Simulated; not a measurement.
# Ta2O5, r2SCAN: a self-consistent calculation at fixed positions

Program: an electronic-structure code (development build), plane waves with its own PAW datasets. The cell is a slab in vacuum. It was generated, and needn't be a real material.

## Input

Lengths are in Å, energies in eV and positions fractional. Keys for the starting density, mixing and convergence are left out.

```yaml
crystal:
  lattice:
    - [3.415177, 0.0, 0.0]
    - [0.264194, -3.519518, 0.0]
    - [0.0, 0.0, 21.39001554]
  atoms:
    - { symbol: Ta, position: [0.503743, 0.539936, 0.60261834] }
    - { symbol: Ta, position: [0.877566, 0.977895, 0.48439324] }
    - { symbol: O, position: [0.10939, 0.462643, 0.43109918] }
    - { symbol: O, position: [0.638874, 0.040664, 0.39738167] }
    - { symbol: O, position: [0.711868, 0.049055, 0.59393725] }
    - { symbol: O, position: [0.39579, 0.777611, 0.50498549] }
    - { symbol: O, position: [0.98921, 0.458418, 0.54684041] }
kpoints:
  mp_grid: { grid: [5, 5, 1], shift: [0.5, 0.0, 0.0] }
magnetization:
  spin_polarized: false
scf:
  occupations: { method: fermi_dirac }
  lower_state_search: "off"
hamiltonian:
  pseudopotentials: { kind: paw }
  xc: r2scan
efield:
  axis: 3
  dipole_correction: true
basis:
  ecutwfc: 500
```

## Result

- Free energy: -22726.2383 eV per cell, -3246.6055 eV per atom (its zero depends on the PAW datasets)
- Energy extrapolated to zero smearing: -22726.1379 eV per cell
- Valence electrons: 56
- k-points at the start of the run: 13
- Spin: not polarised

Electrons near each atom are the smooth valence density's integral over a sphere (radii in Å: Ta 1.40, O 0.95). The spheres may overlap, only waves up to 11 Å⁻¹ are summed, and the values aren't ionic charges.

| Atom | Electrons |
|---|---|
| Ta 1 | 11.62 |
| Ta 2 | 11.66 |
| O 3 | 5.43 |
| O 4 | 5.35 |
| O 5 | 5.91 |
| O 6 | 5.95 |
| O 7 | 5.85 |

Long-wave Fourier components of the smooth valence density, as its integral over the cell times exp(-iG·r), in electrons:

| h k l | d, Å | Re | Im |
|---|---|---|---|
| 0 0 1 | 21.390 | -49.7 | 5.49 |
| 0 0 2 | 10.695 | 33.5 | -8.11 |
| 0 0 3 | 7.130 | -14.3 | 6.87 |
| 0 0 4 | 5.348 | -1.11 | -2.90 |
| 0 0 5 | 4.278 | 8.50 | -1.59 |
| 0 0 6 | 3.565 | -7.76 | 4.72 |
| 0 1 0 | 3.519 | 0.82 | 2.70 |
| 0 1 1 | 3.473 | -2.33 | -7.57 |
| 0 1 -1 | 3.473 | 0.01 | 1.70 |
| 1 0 0 | 3.406 | -1.50 | 7.97 |
| 1 0 1 | 3.363 | -1.51 | -10.5 |
| 1 0 -1 | 3.363 | 1.20 | -2.69 |
| 0 1 2 | 3.343 | 3.79 | 10.8 |
| 0 1 -2 | 3.343 | 0.29 | -3.68 |

This state isn't known to be the ground state.
